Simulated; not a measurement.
# Fe4O8H4, PBE: a self-consistent calculation at fixed positions

Program: an electronic-structure code (development build), plane waves with its own PAW datasets. The cell is strained, with displaced atoms. It was generated, and needn't be a real material.

## Input

Lengths are in Å, energies in eV and positions fractional. Keys for the starting density, mixing and convergence are left out.

```yaml
crystal:
  lattice:
    - [10.476848, -0.166493, -0.092321]
    - [-0.050482, 3.007876, 0.028901]
    - [-0.04268, 0.044065, 4.610106]
  atoms:
    - { symbol: Fe, position: [0.852694, 0.245236, 0.059594] }
    - { symbol: Fe, position: [0.652548, 0.759119, 0.551959] }
    - { symbol: Fe, position: [0.354305, 0.235189, 0.436613] }
    - { symbol: Fe, position: [0.143172, 0.74203, 0.95009] }
    - { symbol: O, position: [0.200568, 0.239369, 0.719463] }
    - { symbol: O, position: [0.306836, 0.757455, 0.186224] }
    - { symbol: O, position: [0.701204, 0.270429, 0.792814] }
    - { symbol: O, position: [0.801076, 0.761169, 0.310112] }
    - { symbol: O, position: [0.048865, 0.276142, 0.221986] }
    - { symbol: O, position: [0.443691, 0.725289, 0.696352] }
    - { symbol: O, position: [0.54652, 0.266666, 0.290581] }
    - { symbol: O, position: [0.952232, 0.779043, 0.810769] }
    - { symbol: H, position: [0.084146, 0.271037, 0.408394] }
    - { symbol: H, position: [0.4245, 0.743235, 0.881776] }
    - { symbol: H, position: [0.580209, 0.23384, 0.102265] }
    - { symbol: H, position: [0.916456, 0.744528, 0.593027] }
kpoints:
  mp_grid: { grid: [2, 6, 4], shift: [0.0, 0.5, 0.5] }
magnetization:
  spin_polarized: false
scf:
  occupations: { method: fermi_dirac }
  lower_state_search: "off"
hamiltonian:
  pseudopotentials: { kind: paw }
  xc: pbe
basis:
  ecutwfc: 420
```

## Result

- Free energy: -22519.1726 eV per cell, -1407.4483 eV per atom (its zero depends on the PAW datasets)
- Energy extrapolated to zero smearing: -22518.8981 eV per cell
- Valence electrons: 116
- k-points at the start of the run: 24
- Spin: not polarised

Electrons near each atom are the smooth valence density's integral over a sphere (radii in Å: Fe 1.40, O 0.95, H 0.66). The spheres may overlap, only waves up to 11 Å⁻¹ are summed, and the values aren't ionic charges.

| Atom | Electrons |
|---|---|
| Fe 1 | 15.81 |
| Fe 2 | 15.91 |
| Fe 3 | 15.82 |
| Fe 4 | 15.90 |
| O 5 | 5.57 |
| O 6 | 5.59 |
| O 7 | 5.60 |
| O 8 | 5.61 |
| O 9 | 5.83 |
| O 10 | 5.87 |
| O 11 | 5.80 |
| O 12 | 5.71 |
| H 13 | 1.16 |
| H 14 | 1.30 |
| H 15 | 1.09 |
| H 16 | 0.82 |

Long-wave Fourier components of the smooth valence density, as its integral over the cell times exp(-iG·r), in electrons:

| h k l | d, Å | Re | Im |
|---|---|---|---|
| 1 0 0 | 10.471 | 0.46 | 0.34 |
| 2 0 0 | 5.236 | -13.4 | 1.16 |
| 0 0 1 | 4.609 | 0.40 | -1.55 |
| 1 0 -1 | 4.246 | 31.4 | -1.89 |
| 1 0 1 | 4.191 | 31.1 | -1.12 |
| 3 0 0 | 3.490 | 1.19 | -3.46 |
| 2 0 -1 | 3.490 | -14.4 | 0.75 |
| 2 0 1 | 3.430 | 15.7 | -1.29 |
| 0 1 0 | 3.006 | 0.58 | 0.01 |
| 1 -1 0 | 2.915 | 0.39 | -0.15 |
| 1 1 0 | 2.865 | 0.01 | 0.76 |
| 3 0 -1 | 2.806 | -31.3 | 1.53 |
| 3 0 1 | 2.759 | -30.4 | 2.35 |
| 2 -1 0 | 2.644 | -20.9 | 2.60 |

This state isn't known to be the ground state.
